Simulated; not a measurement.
# B3N6NaSr4, r2SCAN: a self-consistent calculation at fixed positions

Program: an electronic-structure code (development build), plane waves with its own PAW datasets. The cell is a known structure type with other elements put in, at an estimated volume, with no exact symmetry. It was generated, and needn't be a real material.

## Input

Lengths are in Å, energies in eV and positions fractional. Keys for the starting density, mixing and convergence are left out.

```yaml
crystal:
  lattice:
    - [-3.79905416, 3.7064423, 3.68633645]
    - [3.76636943, -3.70769169, 3.65490209]
    - [3.70664197, 3.6152795, -3.68758683]
  atoms:
    - { symbol: B, position: [0.000694, 0.493469, 0.500969] }
    - { symbol: B, position: [0.498344, 0.999969, 0.495543] }
    - { symbol: B, position: [0.509462, 0.500561, 0.996302] }
    - { symbol: "N", position: [0.009196, 0.326714, 0.330248] }
    - { symbol: "N", position: [0.323739, 0.997459, 0.325506] }
    - { symbol: "N", position: [0.009093, 0.680837, 0.680556] }
    - { symbol: "N", position: [0.679983, 0.004931, 0.686099] }
    - { symbol: "N", position: [0.325157, 0.318117, 0.994945] }
    - { symbol: "N", position: [0.673834, 0.675761, 0.992416] }
    - { symbol: Na, position: [0.001841, 0.999072, 0.001567] }
    - { symbol: Sr, position: [0.499111, 0.497691, 0.49974] }
    - { symbol: Sr, position: [0.508504, 0.997776, 0.000902] }
    - { symbol: Sr, position: [0.99815, 0.002753, 0.489796] }
    - { symbol: Sr, position: [0.005298, 0.50391, 0.996349] }
kpoints:
  mp_grid: { grid: [4, 4, 4], shift: [0.5, 0.5, 0.0] }
magnetization:
  spin_polarized: false
scf:
  occupations: { method: gaussian, width: 0.052 }
  lower_state_search: "off"
hamiltonian:
  pseudopotentials: { kind: paw }
  xc: r2scan
basis:
  ecutwfc: 500
```

## Result

- Free energy: -18504.4811 eV per cell, -1321.7487 eV per atom (its zero depends on the PAW datasets)
- Energy extrapolated to zero smearing: -18504.4811 eV per cell
- Valence electrons: 88
- k-points at the start of the run: 32
- Spin: not polarised

Electrons near each atom are the smooth valence density's integral over a sphere (radii in Å: B 1.15, N 1.02, Na 1.40, Sr 1.40). The spheres may overlap, only waves up to 11 Å⁻¹ are summed, and the values aren't ionic charges.

| Atom | Electrons |
|---|---|
| B 1 | 4.62 |
| B 2 | 4.79 |
| B 3 | 4.76 |
| N 4 | 5.22 |
| N 5 | 5.26 |
| N 6 | 5.14 |
| N 7 | 5.14 |
| N 8 | 5.13 |
| N 9 | 5.26 |
| Na 10 | 8.63 |
| Sr 11 | 8.10 |
| Sr 12 | 8.10 |
| Sr 13 | 8.10 |
| Sr 14 | 8.10 |

Long-wave Fourier components of the smooth valence density, as its integral over the cell times exp(-iG·r), in electrons:

| h k l | d, Å | Re | Im |
|---|---|---|---|
| 1 -1 0 | 5.295 | 6.76 | 0.53 |
| 1 0 -1 | 5.260 | 6.72 | 0.94 |
| 0 1 0 | 5.213 | 6.98 | -0.04 |
| 0 1 -1 | 5.185 | 7.04 | 1.55 |
| 1 0 0 | 5.182 | 6.77 | -0.31 |
| 0 0 1 | 5.165 | 6.96 | 0.27 |
| 1 -1 -1 | 3.736 | 0.61 | 0.34 |
| 1 1 -1 | 3.671 | 0.61 | 0.74 |
| 1 -1 1 | 3.660 | 0.60 | -0.59 |
| 2 -1 -1 | 3.065 | -5.97 | 0.19 |
| 1 -2 0 | 3.047 | -5.54 | 0.67 |
| 2 -1 0 | 3.029 | -5.71 | 0.35 |
| 2 0 -1 | 3.025 | -5.46 | -0.66 |
| 1 -2 1 | 3.021 | -4.89 | 0.22 |

This state isn't known to be the ground state.
